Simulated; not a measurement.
# Na2Au2O4, LDA: a self-consistent calculation at fixed positions

Program: an electronic-structure code (development build), plane waves with its own PAW datasets. The cell is a slab in vacuum. It was generated, and needn't be a real material.

## Input

Lengths are in Å, energies in eV and positions fractional. Keys for the starting density, mixing and convergence are left out.

```yaml
crystal:
  lattice:
    - [6.085142, 0.0, 0.0]
    - [1.285597, -6.863314, 0.0]
    - [0.0, 0.0, 11.298474]
  atoms:
    - { symbol: Na, position: [0.311122, 0.638262, 0.091897] }
    - { symbol: Na, position: [0.542682, 0.110044, 0.158778] }
    - { symbol: Au, position: [0.946104, 0.53731, 0.201411] }
    - { symbol: Au, position: [0.943583, 0.187925, 0.065375] }
    - { symbol: O, position: [0.589217, 0.7618, 0.240982] }
    - { symbol: O, position: [0.117733, 0.340556, 0.146851] }
    - { symbol: O, position: [0.23176, 0.951496, 0.041627] }
    - { symbol: O, position: [0.688691, 0.392129, 0.089299] }
kpoints:
  mp_grid: { grid: [3, 3, 1], shift: [0.5, 0.0, 0.0] }
magnetization:
  spin_polarized: false
scf:
  occupations: { method: fermi_dirac }
  lower_state_search: "off"
hamiltonian:
  pseudopotentials: { kind: paw }
  xc: lda
basis:
  ecutwfc: 420
```

## Result

- Free energy: -30869.7608 eV per cell, -3858.7201 eV per atom (its zero depends on the PAW datasets)
- Energy extrapolated to zero smearing: -30869.5755 eV per cell
- Valence electrons: 80
- k-points at the start of the run: 5
- Spin: not polarised

Electrons near each atom are the smooth valence density's integral over a sphere (radii in Å: Na 1.40, Au 1.40, O 0.95). The spheres may overlap, only waves up to 11 Å⁻¹ are summed, and the values aren't ionic charges.

| Atom | Electrons |
|---|---|
| Na 1 | 8.30 |
| Na 2 | 8.22 |
| Au 3 | 18.36 |
| Au 4 | 18.14 |
| O 5 | 5.25 |
| O 6 | 5.90 |
| O 7 | 5.35 |
| O 8 | 5.50 |

Long-wave Fourier components of the smooth valence density, as the integral over the cell of the density times exp(-iG·r), in electrons:

| h k l | d, Å | Re | Im |
|---|---|---|---|
| 0 0 1 | 11.299 | 48.7 | -52.0 |
| 0 1 0 | 6.863 | -10.7 | -11.4 |
| 1 0 0 | 5.981 | 18.1 | 4.68 |
| 0 1 1 | 5.866 | -3.07 | -0.91 |
| 0 1 -1 | 5.866 | 2.44 | -27.6 |
| 0 0 2 | 5.649 | -2.13 | -49.5 |
| 1 0 1 | 5.286 | 18.9 | -11.3 |
| 1 0 -1 | 5.286 | 6.30 | 8.48 |
| 1 1 0 | 4.987 | -3.49 | -17.9 |
| 1 1 1 | 4.562 | 3.89 | 0.77 |
| 1 1 -1 | 4.562 | 18.7 | -27.4 |
| 0 1 2 | 4.362 | 1.30 | -4.82 |
| 0 1 -2 | 4.362 | 27.1 | -19.1 |
| 1 -1 0 | 4.147 | -21.0 | 9.46 |

This state isn't known to be the ground state.
